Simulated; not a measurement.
# Sb2BeNa5, PBE: a self-consistent calculation at fixed positions

Program: an electronic-structure code (development build), plane waves with its own PAW datasets. The cell is a crystal's, with a point defect. It was generated, and needn't be a real material.

## Input

Lengths are in Å, energies in eV and positions fractional. Keys for the starting density, mixing and convergence are left out.

```yaml
crystal:
  lattice:
    - [5.383996, -0.011656, -0.005185]
    - [-2.702092, 4.677889, 0.015131]
    - [-0.009195, 0.025674, 9.504307]
  atoms:
    - { symbol: Sb, position: [0.329351, 0.67508, 0.258725] }
    - { symbol: Sb, position: [0.665214, 0.366648, 0.737707] }
    - { symbol: Be, position: [0.054471, 0.029352, 0.253833] }
    - { symbol: Na, position: [0.989197, 0.025877, 0.757265] }
    - { symbol: Na, position: [0.351122, 0.66676, 0.583452] }
    - { symbol: Na, position: [0.714275, 0.34856, 0.083227] }
    - { symbol: Na, position: [0.359274, 0.693185, 0.92914] }
    - { symbol: Na, position: [0.645161, 0.305198, 0.42265] }
kpoints:
  mp_grid: { grid: [4, 4, 2], shift: [0.0, 0.5, 0.0] }
magnetization:
  spin_polarized: false
scf:
  occupations: { method: methfessel_paxton, width: 0.1615 }
  lower_state_search: "off"
hamiltonian:
  pseudopotentials: { kind: paw }
  xc: pbe
basis:
  ecutwfc: 420
```

## Result

- Free energy: -20494.2861 eV per cell, -2561.7858 eV per atom (its zero depends on the PAW datasets)
- Energy extrapolated to zero smearing: -20494.2838 eV per cell
- Valence electrons: 77
- k-points at the start of the run: 16
- Spin: not polarised

Electrons near each atom are the smooth valence density's integral over a sphere (radii in Å: Sb 1.40, Be 1.31, Na 1.40). The spheres may overlap, only waves up to 11 Å⁻¹ are summed, and the values aren't ionic charges.

| Atom | Electrons |
|---|---|
| Sb 1 | 13.03 |
| Sb 2 | 13.12 |
| Be 3 | 1.16 |
| Na 4 | 8.29 |
| Na 5 | 8.25 |
| Na 6 | 8.22 |
| Na 7 | 8.23 |
| Na 8 | 8.25 |

Long-wave Fourier components of the smooth valence density, as its integral over the cell times exp(-iG·r), in electrons:

| h k l | d, Å | Re | Im |
|---|---|---|---|
| 0 0 1 | 9.504 | -1.38 | 6.57 |
| 0 0 2 | 4.752 | -15.8 | -0.79 |
| 1 -1 0 | 4.674 | -17.9 | 1.31 |
| 0 1 0 | 4.672 | -18.3 | 0.65 |
| 1 0 0 | 4.656 | -18.8 | 1.44 |
| 0 1 1 | 4.202 | 7.45 | 5.98 |
| 1 -1 -1 | 4.201 | -6.87 | -9.41 |
| 1 -1 1 | 4.187 | 5.57 | 11.5 |
| 0 1 -1 | 4.184 | -6.35 | -2.60 |
| 1 0 1 | 4.183 | -5.31 | 5.74 |
| 1 0 -1 | 4.180 | 11.7 | -3.97 |
| 0 1 2 | 3.341 | -4.53 | 4.18 |
| 1 -1 -2 | 3.339 | -5.78 | -0.34 |
| 1 0 2 | 3.328 | -3.19 | -0.88 |

This state isn't known to be the ground state.
